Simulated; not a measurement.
# Si2Ag2, a composed functional: a self-consistent calculation at fixed positions

Program: an electronic-structure code (development build), plane waves with its own PAW datasets. The cell is a crystal's, with a point defect. It was generated, and needn't be a real material.

## Input

Lengths are in Å, energies in eV and positions fractional. Keys for the starting density, mixing and convergence are left out.

```yaml
crystal:
  lattice:
    - [-0.012336, 4.119068, 0.142068]
    - [4.09535, -0.012336, 0.082743]
    - [1.934094, 1.868941, -5.230164]
  atoms:
    - { symbol: Si, position: [0.359111, 0.38172, 0.239695] }
    - { symbol: Si, position: [0.631856, 0.544866, 0.793352] }
    - { symbol: Ag, position: [0.68118, 0.269913, 0.525218] }
    - { symbol: Ag, position: [0.184802, 0.729435, 0.562332] }
kpoints:
  mp_grid: { grid: [3, 3, 2], shift: [0, 0, 0] }
magnetization:
  spin_polarized: false
scf:
  occupations: { method: cold, width: 0.1701 }
hamiltonian:
  pseudopotentials: { kind: paw }
  xc:
    exchange: hjs_pbesol
    correlation: pbesol
    exx: { coeff: 0.188, omega: 0.219 }
basis:
  ecutwfc: 420
```

## Result

The hybrid ran on the mesh above. Its free energy and density were then corrected to a 5×5×4 mesh, by adding the change that a PBEsol run showed between the two meshes.

- Free energy: -16324.1816 eV per cell, -4081.0454 eV per atom (its zero depends on the PAW datasets)
- Valence electrons: 46
- k-points at the start of the run: 10
- Spin: not polarised

Electrons near each atom are the smooth valence density's integral over a sphere (radii in Å: Si 1.40, Ag 1.40). The spheres may overlap, only waves up to 11 Å⁻¹ are summed, and the values aren't ionic charges.

| Atom | Electrons |
|---|---|
| Si 1 | 3.19 |
| Si 2 | 3.65 |
| Ag 3 | 18.40 |
| Ag 4 | 18.30 |

Long-wave Fourier components of the smooth valence density, as its integral over the cell times exp(-iG·r), in electrons:

| h k l | d, Å | Re | Im |
|---|---|---|---|
| 0 0 1 | 5.330 | -30.5 | 8.81 |
| 1 0 0 | 3.928 | -2.65 | -0.20 |
| 0 1 0 | 3.874 | -6.77 | -0.71 |
| 0 1 1 | 3.770 | -1.77 | -0.38 |
| 1 0 1 | 3.750 | 0.81 | 0.75 |
| 1 -1 0 | 2.913 | -20.5 | -10.4 |
| 1 1 1 | 2.889 | -22.4 | -3.33 |
| 1 0 -1 | 2.785 | -0.96 | -1.47 |
| 0 1 -1 | 2.739 | 5.94 | 1.78 |
| 0 0 2 | 2.665 | 17.8 | -11.4 |
| 0 1 2 | 2.631 | 2.82 | -1.17 |
| 1 1 0 | 2.626 | 20.7 | 9.29 |
| 1 0 2 | 2.601 | -4.93 | 0.54 |
| 1 -1 -1 | 2.578 | 16.8 | 14.3 |

This state isn't known to be the ground state.
